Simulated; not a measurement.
# La2ZrTeO6, PBE with spin-orbit coupling: a self-consistent calculation at fixed positions

Program: an electronic-structure code (development build), plane waves with its own PAW datasets. The cell is a known structure type with other elements put in, at an estimated volume. It was generated, and needn't be a real material.

## Input

Lengths are in Å, energies in eV and positions fractional. Keys for the starting density, mixing and convergence are left out.

```yaml
crystal:
  lattice:
    - [5.752011, 0.0, 0.0]
    - [-2.876006, 4.981395, 0.0]
    - [-2.876006, 1.660465, 5.133292]
  atoms:
    - { symbol: La, position: [0.29, 0.71, 0.87] }
    - { symbol: La, position: [0.76, 0.24, 0.28] }
    - { symbol: Zr, position: [0.993, 0.007, 0.979] }
    - { symbol: Te, position: [0.5, 0.5, 0.5] }
    - { symbol: O, position: [0.126, 0.278, 0.231] }
    - { symbol: O, position: [0.722, 0.617, 0.231] }
    - { symbol: O, position: [0.383, 0.874, 0.231] }
    - { symbol: O, position: [0.228, 0.386, 0.728] }
    - { symbol: O, position: [0.614, 0.114, 0.728] }
    - { symbol: O, position: [0.886, 0.772, 0.728] }
kpoints:
  mp_grid: { grid: [4, 4, 4], shift: [0.0, 0.0, 0.0] }
magnetization:
  noncollinear: true
  spin_orbit: true
scf:
  occupations: { method: fermi_dirac }
hamiltonian:
  pseudopotentials: { kind: paw_fr }
  xc: pbe
basis:
  ecutwfc: 420
```

## Result

- Free energy: -27089.9806 eV per cell, -2708.9981 eV per atom (its zero depends on the PAW datasets)
- Energy extrapolated to zero smearing: -27089.8877 eV per cell
- Valence electrons: 86
- k-points at the start of the run: 14
- Spin: spinor wavefunctions, with every site's spin moment under 0.01 μB

Electrons near each atom are the smooth valence density's integral over a sphere (radii in Å: La 1.40, Zr 1.40, Te 1.40, O 0.95). The spheres may overlap, only waves up to 11 Å⁻¹ are summed, and the values aren't ionic charges.

| Atom | Electrons |
|---|---|
| La 1 | 8.56 |
| La 2 | 8.58 |
| Zr 3 | 10.16 |
| Te 4 | 14.13 |
| O 5 | 5.74 |
| O 6 | 5.74 |
| O 7 | 5.74 |
| O 8 | 5.70 |
| O 9 | 5.70 |
| O 10 | 5.70 |

Long-wave Fourier components of the smooth valence density, as its integral over the cell times exp(-iG·r), in electrons:

| h k l | d, Å | Re | Im |
|---|---|---|---|
| 0 0 1 | 5.133 | -0.39 | -0.72 |
| 1 0 0 | 4.740 | -5.46 | 0.15 |
| 0 1 0 | 4.740 | -5.46 | -0.15 |
| 1 -1 -1 | 4.740 | -5.46 | -0.15 |
| 1 -1 0 | 4.183 | 11.3 | 6.91 |
| 0 1 1 | 4.183 | 11.3 | 6.91 |
| 1 0 -1 | 4.183 | 11.3 | -6.91 |
| 0 1 -1 | 3.046 | 18.2 | 2.42 |
| 1 0 1 | 3.046 | 18.2 | -2.42 |
| 1 -1 -2 | 3.046 | 18.2 | 2.42 |
| 1 1 0 | 2.876 | 9.68 | 0.30 |
| 2 -1 -1 | 2.876 | 9.68 | -0.30 |
| 1 -2 -1 | 2.876 | 9.68 | 0.30 |
| 0 1 2 | 2.620 | -5.02 | 2.96 |

This state isn't known to be the ground state.
